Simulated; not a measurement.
# Au3S, PBE: a self-consistent calculation at fixed positions

Program: an electronic-structure code (development build), plane waves with its own PAW datasets. The cell is a known structure type with other elements put in, then strained and with its atoms displaced. It was generated, and needn't be a real material.

## Input

Lengths are in Å, energies in eV and positions fractional. Keys for the starting density, mixing and convergence are left out.

```yaml
crystal:
  lattice:
    - [4.275704, 0.081407, 0.058892]
    - [0.081407, 4.249226, 0.021709]
    - [0.058892, 0.021709, 4.276383]
  atoms:
    - { symbol: Au, position: [0.013261, 0.50886, 0.511202] }
    - { symbol: Au, position: [0.502912, 0.994489, 0.510366] }
    - { symbol: Au, position: [0.505686, 0.49985, 0.003661] }
    - { symbol: S, position: [0.00318, 0.016279, 0.994026] }
kpoints:
  mp_grid: { grid: [4, 4, 4], shift: [0.0, 0.5, 0.0] }
magnetization:
  spin_polarized: false
scf:
  occupations: { method: fermi_dirac }
  lower_state_search: "off"
hamiltonian:
  pseudopotentials: { kind: paw }
  xc: pbe
basis:
  ecutwfc: 420
```

## Result

- Free energy: -40348.5859 eV per cell, -10087.1465 eV per atom (its zero depends on the PAW datasets)
- Energy extrapolated to zero smearing: -40348.5614 eV per cell
- Valence electrons: 63
- k-points at the start of the run: 32
- Spin: not polarised

Electrons near each atom are the smooth valence density's integral over a sphere (radii in Å: Au 1.40, S 1.32). The spheres may overlap, only waves up to 11 Å⁻¹ are summed, and the values aren't ionic charges.

| Atom | Electrons |
|---|---|
| Au 1 | 17.66 |
| Au 2 | 17.66 |
| Au 3 | 17.66 |
| S 4 | 4.98 |

Long-wave Fourier components of the smooth valence density, as its integral over the cell times exp(-iG·r), in electrons:

| h k l | d, Å | Re | Im |
|---|---|---|---|
| 0 0 1 | 4.275 | -10.8 | 1.80 |
| 1 0 0 | 4.272 | -10.9 | -0.51 |
| 0 1 0 | 4.247 | -10.8 | 0.93 |
| 1 1 0 | 3.071 | -9.21 | 0.72 |
| 1 0 1 | 3.064 | -9.17 | 1.58 |
| 0 1 1 | 3.027 | -9.30 | -1.04 |
| 0 1 -1 | 2.999 | -9.12 | -1.62 |
| 1 0 -1 | 2.982 | -9.13 | 0.71 |
| 1 -1 0 | 2.956 | -9.06 | 0.71 |
| 1 1 1 | 2.526 | 31.0 | -3.24 |
| 1 1 -1 | 2.463 | 30.2 | -0.24 |
| 1 -1 1 | 2.446 | 29.8 | -2.42 |
| 1 -1 -1 | 2.418 | 29.5 | 0.46 |
| 0 0 2 | 2.138 | 24.5 | -2.42 |

This state isn't known to be the ground state.
